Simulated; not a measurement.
# LuS2Na, PBE: a self-consistent calculation at fixed positions

Program: an electronic-structure code (development build), plane waves with its own PAW datasets. The cell matches entry 4030533 of the Crystallography Open Database, at 1.045 times its volume per atom.

## Input

Lengths are in Å, energies in eV and positions fractional. Keys for the starting density, mixing and convergence are left out.

```yaml
crystal:
  lattice:
    - [1.972161, 3.415882, 0.0]
    - [-1.972161, 3.415882, 0.0]
    - [0.0, -2.277251, 6.664952]
  atoms:
    - { symbol: Lu, position: [0.0, 0.0, 0.0] }
    - { symbol: S, position: [0.25716, 0.25716, 0.77148] }
    - { symbol: S, position: [0.74284, 0.74284, 0.22852] }
    - { symbol: Na, position: [0.5, 0.5, 0.5] }
kpoints:
  mp_grid: { grid: [5, 5, 3], shift: [0.0, 0.0, 0.5] }
magnetization:
  spin_polarized: false
scf:
  occupations: { method: fermi_dirac }
  lower_state_search: "off"
hamiltonian:
  pseudopotentials: { kind: paw }
  xc: pbe
basis:
  ecutwfc: 420
```

## Result

- Free energy: -18030.2479 eV per cell, -4507.5620 eV per atom (its zero depends on the PAW datasets)
- Energy extrapolated to zero smearing: -18030.2479 eV per cell
- Valence electrons: 46
- k-points at the start of the run: 24
- Spin: not polarised

Electrons near each atom are the smooth valence density's integral over a sphere (radii in Å: Lu 1.40, S 1.32, Na 1.40). The spheres may overlap, only waves up to 11 Å⁻¹ are summed, and the values aren't ionic charges.

| Atom | Electrons |
|---|---|
| Lu 1 | 22.79 |
| S 2 | 5.40 |
| S 3 | 5.40 |
| Na 4 | 8.25 |

Long-wave Fourier components of the smooth valence density, as its integral over the cell times exp(-iG·r), in electrons:

| h k l | d, Å | Re | Im |
|---|---|---|---|
| 0 0 1 | 6.665 | 15.8 | 0.00 |
| 1 0 0 | 3.367 | 11.0 | 0.00 |
| 0 1 0 | 3.367 | 11.0 | 0.00 |
| 1 1 -1 | 3.367 | 11.0 | 0.00 |
| 0 0 2 | 3.333 | 19.0 | 0.00 |
| 1 0 -1 | 3.232 | 18.6 | 0.00 |
| 0 1 -1 | 3.232 | 18.6 | 0.00 |
| 1 1 0 | 3.232 | 18.6 | 0.00 |
| 1 0 1 | 2.820 | 27.7 | 0.00 |
| 0 1 1 | 2.820 | 27.7 | 0.00 |
| 1 1 -2 | 2.820 | 27.7 | 0.00 |
| 1 0 -2 | 2.597 | 8.50 | 0.00 |
| 0 1 -2 | 2.597 | 8.50 | 0.00 |
| 1 1 1 | 2.597 | 8.50 | 0.00 |

This state isn't known to be the ground state.
